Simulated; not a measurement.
# Tl2Mg2F8, r2SCAN: a self-consistent calculation at fixed positions

Program: an electronic-structure code (development build), plane waves with its own PAW datasets. The cell is a known structure type with other elements put in, then strained and with its atoms displaced. It was generated, and needn't be a real material.

## Input

Lengths are in Å, energies in eV and positions fractional. Keys for the starting density, mixing and convergence are left out.

```yaml
crystal:
  lattice:
    - [3.924724, 0.03298, -0.035222]
    - [1.904378, -7.13969, -0.099198]
    - [0.049686, -0.065462, -5.809416]
  atoms:
    - { symbol: Tl, position: [0.914072, 0.294688, 0.463269] }
    - { symbol: Tl, position: [0.131486, 0.729571, 0.953558] }
    - { symbol: Mg, position: [0.462981, 0.127339, 0.016896] }
    - { symbol: Mg, position: [0.536116, 0.845376, 0.479236] }
    - { symbol: F, position: [0.309865, 0.382727, 0.162045] }
    - { symbol: F, position: [0.631943, 0.631703, 0.714312] }
    - { symbol: F, position: [0.337105, 0.334382, 0.717823] }
    - { symbol: F, position: [0.660728, 0.677599, 0.176693] }
    - { symbol: F, position: [0.487809, 0.027566, 0.319513] }
    - { symbol: F, position: [0.507631, 0.959468, 0.804602] }
    - { symbol: F, position: [0.856554, 0.129838, 0.035811] }
    - { symbol: F, position: [0.156251, 0.834836, 0.496583] }
kpoints:
  mp_grid: { grid: [5, 3, 3], shift: [0.0, 0.0, 0.5] }
magnetization:
  spin_polarized: false
scf:
  occupations: { method: fermi_dirac }
  lower_state_search: "off"
hamiltonian:
  pseudopotentials: { kind: paw }
  xc: r2scan
total_charge: 1
basis:
  ecutwfc: 500
```

## Result

- Free energy: -33257.3730 eV per cell, -2771.4478 eV per atom (its zero depends on the PAW datasets)
- Energy extrapolated to zero smearing: -33257.3296 eV per cell
- Valence electrons: 101
- k-points at the start of the run: 23
- Spin: not polarised

Electrons near each atom are the smooth valence density's integral over a sphere (radii in Å: Tl 1.40, Mg 1.40, F 0.96). The spheres may overlap, only waves up to 11 Å⁻¹ are summed, and the values aren't ionic charges.

| Atom | Electrons |
|---|---|
| Tl 1 | 10.79 |
| Tl 2 | 10.73 |
| Mg 3 | 11.67 |
| Mg 4 | 12.54 |
| F 5 | 6.63 |
| F 6 | 6.65 |
| F 7 | 6.60 |
| F 8 | 6.63 |
| F 9 | 6.88 |
| F 10 | 6.78 |
| F 11 | 6.84 |
| F 12 | 6.88 |

Long-wave Fourier components of the smooth valence density, as its integral over the cell times exp(-iG·r), in electrons:

| h k l | d, Å | Re | Im |
|---|---|---|---|
| 0 1 0 | 7.154 | 12.3 | 3.37 |
| 0 0 1 | 5.808 | 2.69 | -1.47 |
| 0 1 1 | 4.560 | -4.89 | -6.50 |
| 0 1 -1 | 4.459 | 6.34 | -1.09 |
| 1 0 0 | 3.800 | -20.0 | -3.55 |
| 1 1 0 | 3.768 | -13.2 | -2.75 |
| 0 2 0 | 3.577 | -16.2 | 2.41 |
| 1 0 1 | 3.196 | 1.56 | -4.58 |
| 1 1 1 | 3.195 | -0.39 | 23.4 |
| 1 0 -1 | 3.164 | -4.63 | -1.44 |
| 1 1 -1 | 3.128 | 1.21 | 19.0 |
| 0 2 1 | 3.077 | 0.40 | -27.4 |
| 1 -1 0 | 3.055 | -9.63 | 4.98 |
| 0 2 -1 | 3.015 | 5.39 | -25.5 |

This state isn't known to be the ground state.
